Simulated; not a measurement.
# Ge6Sn2, a composed functional: a self-consistent calculation at fixed positions

Program: an electronic-structure code (development build), plane waves with its own PAW datasets. The cell is a known structure type with other elements put in, at an estimated volume, with no exact symmetry. It was generated, and needn't be a real material.

## Input

Lengths are in Å, energies in eV and positions fractional. Keys for the starting density, mixing and convergence are left out.

```yaml
crystal:
  lattice:
    - [5.99152552, 0.00501829, -0.00463367]
    - [0.00394844, 4.75344819, 0.02709654]
    - [-0.00400006, 0.02973119, 5.16499757]
  atoms:
    - { symbol: Ge, position: [0.00131, 0.519469, 0.668141] }
    - { symbol: Ge, position: [0.465088, 0.974204, 0.318261] }
    - { symbol: Sn, position: [0.999153, 0.018028, 0.314154] }
    - { symbol: Sn, position: [0.475607, 0.490792, 0.665707] }
    - { symbol: Ge, position: [0.254771, 0.013125, 0.842104] }
    - { symbol: Ge, position: [0.765924, 0.993708, 0.858694] }
    - { symbol: Ge, position: [0.753377, 0.481739, 0.151796] }
    - { symbol: Ge, position: [0.245515, 0.497898, 0.155674] }
kpoints:
  mp_grid: { grid: [3, 4, 4], shift: [0.0, 0.0, 0.5] }
magnetization:
  spin_polarized: false
scf:
  occupations: { method: fermi_dirac, width: 0.0726 }
  lower_state_search: "off"
hamiltonian:
  pseudopotentials: { kind: paw }
  xc: { exchange: r2scan, correlation: pbe }
basis:
  ecutwfc: 500
```

## Result

- Free energy: -37885.1308 eV per cell, -4735.6414 eV per atom (its zero depends on the PAW datasets)
- Energy extrapolated to zero smearing: -37885.1000 eV per cell
- Valence electrons: 112
- k-points at the start of the run: 24
- Spin: not polarised

Electrons near each atom are the smooth valence density's integral over a sphere (radii in Å: Ge 1.40, Sn 1.40). The spheres may overlap, only waves up to 11 Å⁻¹ are summed, and the values aren't ionic charges.

| Atom | Electrons |
|---|---|
| Ge 1 | 12.81 |
| Ge 2 | 12.86 |
| Sn 3 | 12.31 |
| Sn 4 | 12.26 |
| Ge 5 | 12.90 |
| Ge 6 | 12.83 |
| Ge 7 | 12.84 |
| Ge 8 | 12.92 |

Long-wave Fourier components of the smooth valence density, as its integral over the cell times exp(-iG·r), in electrons:

| h k l | d, Å | Re | Im |
|---|---|---|---|
| 1 0 0 | 5.992 | 1.92 | -4.63 |
| 0 0 1 | 5.165 | 6.83 | -1.50 |
| 0 1 0 | 4.753 | -0.07 | -0.54 |
| 1 0 -1 | 3.915 | 1.13 | 0.92 |
| 1 0 1 | 3.909 | 0.74 | 4.89 |
| 1 1 0 | 3.727 | -1.81 | -1.54 |
| 1 -1 0 | 3.721 | -2.00 | 0.21 |
| 0 1 1 | 3.518 | 1.55 | -2.35 |
| 0 1 -1 | 3.478 | 3.05 | -0.97 |
| 1 1 1 | 3.034 | -4.65 | -0.60 |
| 1 -1 -1 | 3.033 | 0.20 | -2.01 |
| 1 1 -1 | 3.011 | 7.26 | 2.66 |
| 1 -1 1 | 3.005 | 3.31 | 3.26 |
| 2 0 0 | 2.996 | -4.10 | 8.85 |

This state isn't known to be the ground state.
